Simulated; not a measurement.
# BrCl2, PBE: a self-consistent calculation at fixed positions

Program: an electronic-structure code (development build), plane waves with its own PAW datasets. The system is an isolated atom, molecule or cluster in a periodic box.

## Input

Lengths are in Å, energies in eV and positions fractional. Keys for the starting density, mixing and convergence are left out.

```yaml
crystal:
  lattice:
    - [13.504488, 0.0, 0.0]
    - [0.0, 14.053426, 0.0]
    - [0.0, 0.0, 11.982283]
  atoms:
    - { symbol: Br, position: [0.571444675, 0.447559198, 0.479803538] }
    - { symbol: Cl, position: [0.414036643, 0.397864046, 0.533364977] }
    - { symbol: Cl, position: [0.585963357, 0.602135954, 0.466635023] }
kpoints:
  mp_grid: { grid: [1, 1, 1], shift: [0.0, 0.0, 0.0] }
magnetization:
  spin_polarized: false
scf:
  occupations: { method: cold, width: 0.0376 }
  lower_state_search: "off"
hamiltonian:
  pseudopotentials: { kind: paw }
  xc: pbe
total_charge: 1
basis:
  ecutwfc: 420
```

## Result

- Free energy: -4933.6227 eV per cell, -1644.5409 eV per atom (its zero depends on the PAW datasets)
- Energy extrapolated to zero smearing: -4933.6227 eV per cell
- Valence electrons: 20
- k-points at the start of the run: 1
- Spin: not polarised

Electrons near each atom are the smooth valence density's integral over a sphere (radii in Å: Br 1.40, Cl 1.28). The spheres may overlap, only waves up to 11 Å⁻¹ are summed, and the values aren't ionic charges.

| Atom | Electrons |
|---|---|
| Br 1 | 5.85 |
| Cl 2 | 5.91 |
| Cl 3 | 5.99 |

Long-wave Fourier components of the smooth valence density, as its integral over the cell times exp(-iG·r), in electrons:

| h k l | d, Å | Re | Im |
|---|---|---|---|
| 0 1 0 | 14.053 | -16.4 | -2.01 |
| 1 0 0 | 13.505 | -16.8 | 2.65 |
| 0 0 1 | 11.982 | -18.7 | -0.76 |
| 1 1 0 | 9.737 | 10.8 | -0.66 |
| 1 -1 0 | 9.737 | 16.9 | -4.20 |
| 0 1 1 | 9.118 | 16.7 | 2.58 |
| 0 1 -1 | 9.118 | 14.1 | 1.18 |
| 1 0 1 | 8.963 | 17.3 | -1.83 |
| 1 0 -1 | 8.963 | 14.2 | -3.13 |
| 1 1 1 | 7.557 | -12.5 | -0.06 |
| 1 1 -1 | 7.557 | -7.77 | 1.30 |
| 1 -1 1 | 7.557 | -16.0 | 3.41 |
| 1 -1 -1 | 7.557 | -15.6 | 4.46 |
| 0 2 0 | 7.027 | 7.92 | 3.31 |

This state isn't known to be the ground state.
